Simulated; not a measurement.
# Ag4F8Hg, PBE: a self-consistent calculation at fixed positions

Program: an electronic-structure code (development build), plane waves with its own PAW datasets. The cell is a crystal's, with a point defect. It was generated, and needn't be a real material.

## Input

Lengths are in Å, energies in eV and positions fractional. Keys for the starting density, mixing and convergence are left out.

```yaml
crystal:
  lattice:
    - [7.259761, 0.071855, 0.2]
    - [0.049158, 4.864726, -0.076981]
    - [0.622941, -0.073174, 5.023212]
  atoms:
    - { symbol: Ag, position: [0.989886, 0.024803, 0.015397] }
    - { symbol: Ag, position: [0.489417, 0.0254, 0.992726] }
    - { symbol: Ag, position: [0.251481, 0.520339, 0.483598] }
    - { symbol: Ag, position: [0.757642, 0.521131, 0.493993] }
    - { symbol: F, position: [0.465332, 0.290117, 0.310574] }
    - { symbol: F, position: [0.987421, 0.309432, 0.312016] }
    - { symbol: F, position: [0.292151, 0.808295, 0.188945] }
    - { symbol: F, position: [0.771038, 0.791115, 0.195458] }
    - { symbol: F, position: [0.018835, 0.725754, 0.69967] }
    - { symbol: F, position: [0.525164, 0.725897, 0.71128] }
    - { symbol: F, position: [0.214353, 0.19444, 0.818046] }
    - { symbol: F, position: [0.734766, 0.174044, 0.807634] }
    - { symbol: Hg, position: [0.184959, 0.555928, 0.994661] }
kpoints:
  mp_grid: { grid: [3, 4, 4], shift: [0.0, 0.0, 0.5] }
magnetization:
  spin_polarized: false
scf:
  occupations: { method: fermi_dirac }
  lower_state_search: "off"
hamiltonian:
  pseudopotentials: { kind: paw }
  xc: pbe
basis:
  ecutwfc: 420
```

## Result

- Free energy: -50628.7349 eV per cell, -3894.5181 eV per atom (its zero depends on the PAW datasets)
- Energy extrapolated to zero smearing: -50628.6595 eV per cell
- Valence electrons: 152
- k-points at the start of the run: 24
- Spin: not polarised

Electrons near each atom are the smooth valence density's integral over a sphere (radii in Å: Ag 1.40, F 0.96, Hg 1.40). The spheres may overlap, only waves up to 11 Å⁻¹ are summed, and the values aren't ionic charges.

| Atom | Electrons |
|---|---|
| Ag 1 | 18.42 |
| Ag 2 | 18.40 |
| Ag 3 | 18.44 |
| Ag 4 | 18.10 |
| F 5 | 6.74 |
| F 6 | 6.75 |
| F 7 | 6.92 |
| F 8 | 6.70 |
| F 9 | 6.73 |
| F 10 | 6.71 |
| F 11 | 6.80 |
| F 12 | 6.67 |
| Hg 13 | 19.33 |

Long-wave Fourier components of the smooth valence density, as its integral over the cell times exp(-iG·r), in electrons:

| h k l | d, Å | Re | Im |
|---|---|---|---|
| 1 0 0 | 7.178 | 7.99 | -16.8 |
| 0 0 1 | 5.002 | 17.5 | -2.20 |
| 0 1 0 | 4.862 | -12.3 | 5.71 |
| 1 0 1 | 4.429 | 3.66 | -15.3 |
| 1 1 0 | 4.072 | -4.01 | 14.3 |
| 1 -1 0 | 3.981 | -9.99 | 12.4 |
| 1 0 -1 | 3.841 | 6.15 | -12.9 |
| 2 0 0 | 3.589 | -9.27 | -4.07 |
| 0 1 -1 | 3.544 | 48.0 | -5.75 |
| 0 1 1 | 3.432 | 44.8 | 1.10 |
| 1 -1 1 | 3.297 | -8.68 | 8.46 |
| 1 1 1 | 3.252 | -0.41 | 12.0 |
| 2 0 1 | 3.150 | 41.7 | -6.62 |
| 1 1 -1 | 3.071 | 0.65 | 11.4 |

This state isn't known to be the ground state.
